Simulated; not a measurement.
# NaCl6YCs2, a composed functional: a self-consistent calculation at fixed positions

Program: an electronic-structure code (development build), plane waves with its own PAW datasets. The cell is a known structure type with other elements put in, at an estimated volume. It was generated, and needn't be a real material.

## Input

Lengths are in Å, energies in eV and positions fractional. Keys for the starting density, mixing and convergence are left out.

```yaml
crystal:
  lattice:
    - [0.0, 5.431302, 5.431302]
    - [5.431302, 0.0, 5.431302]
    - [5.431302, 5.431302, 0.0]
  atoms:
    - { symbol: Na, position: [0.5, 0.5, 0.5] }
    - { symbol: Cl, position: [0.7554, 0.2446, 0.2446] }
    - { symbol: Cl, position: [0.2446, 0.7554, 0.2446] }
    - { symbol: Cl, position: [0.2446, 0.7554, 0.7554] }
    - { symbol: Cl, position: [0.7554, 0.2446, 0.7554] }
    - { symbol: Cl, position: [0.2446, 0.2446, 0.7554] }
    - { symbol: Cl, position: [0.7554, 0.7554, 0.2446] }
    - { symbol: "Y", position: [0.0, 0.0, 0.0] }
    - { symbol: Cs, position: [0.25, 0.25, 0.25] }
    - { symbol: Cs, position: [0.75, 0.75, 0.75] }
kpoints:
  mp_grid: { grid: [2, 2, 2], shift: [0, 0, 0] }
magnetization:
  spin_polarized: false
scf:
  occupations: { method: fermi_dirac, width: 0.0364 }
hamiltonian:
  pseudopotentials: { kind: paw }
  xc: { exchange: pbe, correlation: pbe, exx: { coeff: 0.101 } }
basis:
  ecutwfc: 420
```

## Result

The hybrid ran on the mesh above. Its free energy and density were then corrected to a 3×3×3 mesh, by adding the change that a PBE run showed between the two meshes.

- Free energy: -23181.8712 eV per cell, -2318.1871 eV per atom (its zero depends on the PAW datasets)
- Valence electrons: 80
- k-points at the start of the run: 3
- Spin: not polarised

Electrons near each atom are the smooth valence density's integral over a sphere (radii in Å: Na 1.40, Cl 1.28, Y 1.40, Cs 1.40). The spheres may overlap, only waves up to 11 Å⁻¹ are summed, and the values aren't ionic charges.

| Atom | Electrons |
|---|---|
| Na 1 | 8.25 |
| Cl 2 | 6.25 |
| Cl 3 | 6.25 |
| Cl 4 | 6.25 |
| Cl 5 | 6.25 |
| Cl 6 | 6.25 |
| Cl 7 | 6.25 |
| Y 8 | 8.75 |
| Cs 9 | 6.68 |
| Cs 10 | 6.68 |

Long-wave Fourier components of the smooth valence density, as its integral over the cell times exp(-iG·r), in electrons:

| h k l | d, Å | Re | Im |
|---|---|---|---|
| 0 0 1 | 6.271 | 1.87 | 0.00 |
| 0 1 0 | 6.271 | 1.87 | 0.00 |
| 1 0 0 | 6.271 | 1.87 | 0.00 |
| 1 1 1 | 6.271 | 1.87 | 0.00 |
| 0 1 1 | 5.431 | 15.4 | 0.00 |
| 1 0 1 | 5.431 | 15.4 | 0.00 |
| 1 1 0 | 5.431 | 15.4 | 0.00 |
| 0 1 -1 | 3.841 | 13.2 | 0.00 |
| 1 0 -1 | 3.841 | 13.2 | 0.00 |
| 1 1 2 | 3.841 | 13.2 | 0.00 |
| 1 2 1 | 3.841 | 13.2 | 0.00 |
| 1 -1 0 | 3.841 | 13.2 | 0.00 |
| 2 1 1 | 3.841 | 13.2 | 0.00 |
| 0 1 2 | 3.275 | -1.46 | 0.00 |

This state isn't known to be the ground state.
